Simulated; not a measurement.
# Tl2K2O2, r2SCAN: a self-consistent calculation at fixed positions

Program: an electronic-structure code (development build), plane waves with its own PAW datasets. The cell matches entry 1528008 of the Crystallography Open Database, at 0.970 times its volume per atom.

## Input

Lengths are in Å, energies in eV and positions fractional. Keys for the starting density, mixing and convergence are left out.

```yaml
crystal:
  lattice:
    - [6.37026848, 1.79228766, 0.0]
    - [6.37026848, -1.79228766, 0.0]
    - [1.76736095, 0.0, -5.96651126]
  atoms:
    - { symbol: Tl, position: [0.362, 0.362, 0.851] }
    - { symbol: Tl, position: [0.638, 0.638, 0.149] }
    - { symbol: K, position: [0.128, 0.128, 0.654] }
    - { symbol: K, position: [0.872, 0.872, 0.346] }
    - { symbol: O, position: [0.748, 0.748, 0.76] }
    - { symbol: O, position: [0.252, 0.252, 0.24] }
kpoints:
  mp_grid: { grid: [5, 5, 3], shift: [0.0, 0.0, 0.0] }
magnetization:
  spin_polarized: false
scf:
  occupations: { method: fermi_dirac, width: 0.0373 }
  lower_state_search: "off"
hamiltonian:
  pseudopotentials: { kind: paw }
  xc: r2scan
basis:
  ecutwfc: 500
```

## Result

- Free energy: -27140.5540 eV per cell, -4523.4257 eV per atom (its zero depends on the PAW datasets)
- Energy extrapolated to zero smearing: -27140.5540 eV per cell
- Valence electrons: 56
- k-points at the start of the run: 24
- Spin: not polarised

Electrons near each atom are the smooth valence density's integral over a sphere (radii in Å: Tl 1.40, K 1.40, O 0.95). The spheres may overlap, only waves up to 11 Å⁻¹ are summed, and the values aren't ionic charges.

| Atom | Electrons |
|---|---|
| Tl 1 | 11.26 |
| Tl 2 | 11.26 |
| K 3 | 7.91 |
| K 4 | 7.91 |
| O 5 | 5.58 |
| O 6 | 5.58 |

Long-wave Fourier components of the smooth valence density, as its integral over the cell times exp(-iG·r), in electrons:

| h k l | d, Å | Re | Im |
|---|---|---|---|
| 1 1 0 | 6.108 | -15.6 | 0.00 |
| 0 0 1 | 5.966 | 5.03 | 0.00 |
| 1 1 1 | 5.044 | -6.52 | 0.00 |
| 1 1 -1 | 3.767 | 1.58 | 0.00 |
| 1 0 0 | 3.440 | -2.66 | 0.00 |
| 0 1 0 | 3.440 | -2.66 | 0.00 |
| 2 2 1 | 3.099 | 0.64 | 0.00 |
| 0 1 1 | 3.089 | -4.02 | 0.00 |
| 1 0 1 | 3.089 | -4.02 | 0.00 |
| 2 2 0 | 3.054 | -14.4 | 0.00 |
| 1 1 2 | 3.043 | -12.9 | 0.00 |
| 0 0 2 | 2.983 | -17.0 | 0.00 |
| 0 1 -1 | 2.882 | -14.0 | 0.00 |
| 1 0 -1 | 2.882 | -14.0 | 0.00 |

This state isn't known to be the ground state.
